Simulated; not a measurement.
# AlC2H5, PBE: a self-consistent calculation at fixed positions

Program: an electronic-structure code (development build), plane waves with its own PAW datasets. The system is an isolated atom, molecule or cluster in a periodic box.

## Input

Lengths are in Å, energies in eV and positions fractional. Keys for the starting density, mixing and convergence are left out.

```yaml
crystal:
  lattice:
    - [11.504311, 0.0, 0.0]
    - [0.0, 10.461148, 0.0]
    - [0.0, 0.0, 11.769996]
  atoms:
    - { symbol: Al, position: [0.40194384, 0.47923457, 0.436206946] }
    - { symbol: C, position: [0.503913216, 0.43551869, 0.575264043] }
    - { symbol: C, position: [0.603080811, 0.40550246, 0.574187629] }
    - { symbol: H, position: [0.392851831, 0.384177395, 0.340080053] }
    - { symbol: H, position: [0.347934, 0.617370766, 0.424806565] }
    - { symbol: H, position: [0.456548405, 0.427446391, 0.659919947] }
    - { symbol: H, position: [0.646391161, 0.382629234, 0.646780714] }
    - { symbol: H, position: [0.652066, 0.397419499, 0.488175505] }
kpoints:
  mp_grid: { grid: [1, 1, 1], shift: [0.0, 0.0, 0.0] }
magnetization:
  spin_polarized: false
scf:
  occupations: { method: gaussian, width: 0.0219 }
  lower_state_search: "off"
hamiltonian:
  pseudopotentials: { kind: paw }
  xc: pbe
basis:
  ecutwfc: 420
```

## Result

- Free energy: -1115.7738 eV per cell, -139.4717 eV per atom (its zero depends on the PAW datasets)
- Energy extrapolated to zero smearing: -1115.7738 eV per cell
- Valence electrons: 16
- k-points at the start of the run: 1
- Spin: not polarised

Electrons near each atom are the smooth valence density's integral over a sphere (radii in Å: Al 1.40, C 1.06, H 0.66). The spheres may overlap, only waves up to 11 Å⁻¹ are summed, and the values aren't ionic charges.

| Atom | Electrons |
|---|---|
| Al 1 | 2.37 |
| C 2 | 4.71 |
| C 3 | 4.93 |
| H 4 | 0.72 |
| H 5 | 0.69 |
| H 6 | 0.82 |
| H 7 | 0.97 |
| H 8 | 0.80 |

Long-wave Fourier components of the smooth valence density, as its integral over the cell times exp(-iG·r), in electrons:

| h k l | d, Å | Re | Im |
|---|---|---|---|
| 0 0 1 | 11.770 | -12.8 | 2.69 |
| 1 0 0 | 11.504 | -12.6 | 0.77 |
| 0 1 0 | 10.461 | -13.0 | -5.58 |
| 1 0 1 | 8.227 | 7.21 | -3.54 |
| 1 0 -1 | 8.227 | 12.9 | 1.66 |
| 0 1 1 | 7.819 | 12.4 | 1.95 |
| 0 1 -1 | 7.819 | 8.46 | 6.64 |
| 1 1 0 | 7.740 | 12.4 | 4.06 |
| 1 -1 0 | 7.740 | 8.17 | -5.17 |
| 1 1 1 | 6.467 | -9.67 | 0.35 |
| 1 1 -1 | 6.467 | -10.9 | -6.12 |
| 1 -1 1 | 6.467 | -2.57 | 5.57 |
| 1 -1 -1 | 6.467 | -10.1 | 2.98 |
| 0 0 2 | 5.885 | 5.85 | -4.30 |

This state isn't known to be the ground state.
